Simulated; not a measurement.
# CuGeS4Li2, revPBE: a self-consistent calculation at fixed positions

Program: an electronic-structure code (development build), plane waves with its own PAW datasets. The cell is a known structure type with other elements put in, at an estimated volume. It was generated, and needn't be a real material.

## Input

Lengths are in Å, energies in eV and positions fractional. Keys for the starting density, mixing and convergence are left out.

```yaml
crystal:
  lattice:
    - [-3.10544827, 3.10544827, 3.69483748]
    - [3.10544827, -3.10544827, 3.69483748]
    - [3.10544827, 3.10544827, -3.69483748]
  atoms:
    - { symbol: Cu, position: [0.0, 0.0, 0.0] }
    - { symbol: Ge, position: [0.5, 0.5, 0.0] }
    - { symbol: S, position: [0.4654, 0.4654, 0.606] }
    - { symbol: S, position: [0.5346, 0.1406, 0.0] }
    - { symbol: S, position: [0.8594, 0.8594, 0.394] }
    - { symbol: S, position: [0.1406, 0.5346, 0.0] }
    - { symbol: Li, position: [0.75, 0.25, 0.5] }
    - { symbol: Li, position: [0.25, 0.75, 0.5] }
kpoints:
  mp_grid: { grid: [4, 4, 4], shift: [0.0, 0.0, 0.0] }
magnetization:
  spin_polarized: false
scf:
  occupations: { method: fermi_dirac }
  lower_state_search: "off"
hamiltonian:
  pseudopotentials: { kind: paw }
  xc: revpbe
basis:
  ecutwfc: 420
```

## Result

- Free energy: -14959.5126 eV per cell, -1869.9391 eV per atom (its zero depends on the PAW datasets)
- Energy extrapolated to zero smearing: -14959.4307 eV per cell
- Valence electrons: 63
- k-points at the start of the run: 13
- Spin: not polarised

Electrons near each atom are the smooth valence density's integral over a sphere (radii in Å: Cu 1.40, Ge 1.40, S 1.32, Li 1.40). The spheres may overlap, only waves up to 11 Å⁻¹ are summed, and the values aren't ionic charges.

| Atom | Electrons |
|---|---|
| Cu 1 | 17.82 |
| Ge 2 | 13.95 |
| S 3 | 5.46 |
| S 4 | 5.46 |
| S 5 | 5.46 |
| S 6 | 5.46 |
| Li 7 | 3.15 |
| Li 8 | 3.15 |

Long-wave Fourier components of the smooth valence density, as its integral over the cell times exp(-iG·r), in electrons:

| h k l | d, Å | Re | Im |
|---|---|---|---|
| 1 0 0 | 4.755 | 2.14 | 0.00 |
| 0 1 0 | 4.755 | 2.14 | 0.00 |
| 0 1 -1 | 4.755 | 2.14 | 0.00 |
| 1 0 -1 | 4.755 | 2.14 | 0.00 |
| 0 0 1 | 4.392 | 25.1 | 0.00 |
| 1 -1 0 | 4.392 | 25.1 | 0.00 |
| 1 1 -1 | 3.695 | 15.7 | 0.00 |
| 1 -1 1 | 3.105 | 19.5 | 0.00 |
| 1 -1 -1 | 3.105 | 19.5 | 0.00 |
| 1 1 0 | 2.827 | 26.6 | 7.63 |
| 0 2 -1 | 2.827 | 26.6 | -7.63 |
| 1 1 -2 | 2.827 | 26.6 | 7.63 |
| 2 0 -1 | 2.827 | 26.6 | -7.63 |
| 0 1 1 | 2.600 | 5.81 | -4.08 |

This state isn't known to be the ground state.
